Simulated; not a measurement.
# PdC4O4, HSE06: a self-consistent calculation at fixed positions

Program: an electronic-structure code (development build), plane waves with its own PAW datasets. The system is an isolated atom, molecule or cluster in a periodic box.

## Input

Lengths are in Å, energies in eV and positions fractional. Keys for the starting density, mixing and convergence are left out.

```yaml
crystal:
  lattice:
    - [13.948449, 0.0, 0.0]
    - [0.0, 14.160982, 0.0]
    - [0.0, 0.0, 13.846175]
  atoms:
    - { symbol: Pd, position: [0.547802553, 0.465578144, 0.544311916], spin: 1 }
    - { symbol: C, position: [0.620930959, 0.375657385, 0.629981749] }
    - { symbol: O, position: [0.670467452, 0.324586804, 0.668033387] }
    - { symbol: C, position: [0.597910562, 0.456598402, 0.403852843] }
    - { symbol: O, position: [0.620832455, 0.459912564, 0.331966613] }
    - { symbol: C, position: [0.570056084, 0.594104793, 0.594972182] }
    - { symbol: O, position: [0.573577545, 0.675413196, 0.622624093] }
    - { symbol: C, position: [0.410460407, 0.430224972, 0.545116409] }
    - { symbol: O, position: [0.329532548, 0.410011875, 0.546676743] }
kpoints:
  mp_grid: { grid: [1, 1, 1], shift: [0, 0, 0] }
magnetization:
  spin_polarized: true
scf:
  occupations: { method: fermi_dirac }
hamiltonian:
  pseudopotentials: { kind: paw }
  xc: hse06
total_charge: 1
basis:
  ecutwfc: 420
```

## Result

- Free energy: -10234.1910 eV per cell, -1137.1323 eV per atom (its zero depends on the PAW datasets)
- Energy extrapolated to zero smearing: -10234.1909 eV per cell
- Valence electrons: 57
- k-points at the start of the run: 1
- Spin: collinear
- Total spin moment of the cell: about 1.0 μB

Electrons near each atom are the smooth valence density's integral over a sphere (radii in Å: Pd 1.40, C 1.06, O 0.95). The spheres may overlap, only waves up to 11 Å⁻¹ are summed, and the values aren't ionic charges. The spin moments are the program's own, from other spheres that don't overlap.

| Atom | Electrons | Spin moment, μB |
|---|---|---|
| Pd 1 | 17.75 | 0.52 |
| C 2 | 4.86 | 0.03 |
| O 3 | 5.98 | 0.00 |
| C 4 | 5.35 | 0.00 |
| O 5 | 6.16 | 0.01 |
| C 6 | 4.45 | 0.01 |
| O 7 | 5.81 | 0.01 |
| C 8 | 4.71 | 0.01 |
| O 9 | 5.91 | 0.01 |

Long-wave Fourier components of the smooth valence density, as its integral over the cell times exp(-iG·r), in electrons:

| h k l | d, Å | Re | Im |
|---|---|---|---|
| 0 1 0 | 14.161 | -45.7 | -11.5 |
| 1 0 0 | 13.948 | -44.0 | 16.1 |
| 0 0 1 | 13.846 | -44.6 | 14.4 |
| 1 1 0 | 9.937 | 38.3 | -5.28 |
| 1 -1 0 | 9.937 | 33.9 | -17.2 |
| 0 1 1 | 9.900 | 39.0 | 0.64 |
| 0 1 -1 | 9.900 | 34.7 | 16.1 |
| 1 0 1 | 9.827 | 31.7 | -19.7 |
| 1 0 -1 | 9.827 | 39.0 | 1.47 |
| 1 1 1 | 8.073 | -29.0 | 9.20 |
| 1 1 -1 | 8.073 | -29.6 | -5.51 |
| 1 -1 1 | 8.073 | -30.5 | 16.3 |
| 1 -1 -1 | 8.073 | -29.6 | 6.37 |
| 0 2 0 | 7.080 | 22.0 | 19.4 |

This state isn't known to be the ground state.
